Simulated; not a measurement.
# LiPtGe2, r2SCAN: a self-consistent calculation at fixed positions

Program: an electronic-structure code (development build), plane waves with its own PAW datasets. The cell is a known structure type with other elements put in, at an estimated volume, with no exact symmetry. It was generated, and needn't be a real material.

## Input

Lengths are in Å, energies in eV and positions fractional. Keys for the starting density, mixing and convergence are left out.

```yaml
crystal:
  lattice:
    - [0.06300305, 3.16520809, 2.98059965]
    - [3.10596917, 0.09725691, 2.94634579]
    - [3.11926297, 3.14424703, 0.08396411]
  atoms:
    - { symbol: Li, position: [0.978849, 0.998115, 0.007623] }
    - { symbol: Pt, position: [0.496436, 0.511182, 0.497742] }
    - { symbol: Ge, position: [0.246489, 0.244819, 0.240571] }
    - { symbol: Ge, position: [0.764611, 0.749587, 0.733816] }
kpoints:
  mp_grid: { grid: [5, 5, 5], shift: [0.5, 0.0, 0.0] }
magnetization:
  spin_polarized: false
scf:
  occupations: { method: gaussian, width: 0.0341 }
  lower_state_search: "off"
hamiltonian:
  pseudopotentials: { kind: paw }
  xc: r2scan
basis:
  ecutwfc: 500
```

## Result

- Free energy: -21348.6329 eV per cell, -5337.1582 eV per atom (its zero depends on the PAW datasets)
- Energy extrapolated to zero smearing: -21348.6320 eV per cell
- Valence electrons: 49
- k-points at the start of the run: 63
- Spin: not polarised

Electrons near each atom are the smooth valence density's integral over a sphere (radii in Å: Li 1.40, Pt 1.40, Ge 1.40). The spheres may overlap, only waves up to 11 Å⁻¹ are summed, and the values aren't ionic charges.

| Atom | Electrons |
|---|---|
| Li 1 | 3.14 |
| Pt 2 | 17.32 |
| Ge 3 | 13.16 |
| Ge 4 | 13.14 |

Long-wave Fourier components of the smooth valence density, as its integral over the cell times exp(-iG·r), in electrons:

| h k l | d, Å | Re | Im |
|---|---|---|---|
| 1 1 1 | 3.596 | -11.6 | 0.56 |
| 1 0 0 | 3.500 | -9.18 | -0.04 |
| 0 0 1 | 3.463 | -10.7 | -0.32 |
| 0 1 0 | 3.447 | -9.91 | 0.89 |
| 1 0 1 | 3.104 | -6.60 | -0.32 |
| 0 1 1 | 3.080 | -6.54 | -2.62 |
| 1 1 0 | 2.920 | -6.65 | 0.10 |
| 1 1 2 | 2.213 | 24.6 | 2.17 |
| 2 1 1 | 2.169 | 24.2 | 0.71 |
| 1 -1 0 | 2.160 | 24.1 | 0.06 |
| 1 2 1 | 2.136 | 23.8 | 0.65 |
| 1 0 -1 | 2.102 | 23.3 | -1.40 |
| 0 1 -1 | 2.086 | 23.2 | -1.43 |
| 2 1 2 | 1.896 | -3.08 | 0.38 |

This state isn't known to be the ground state.
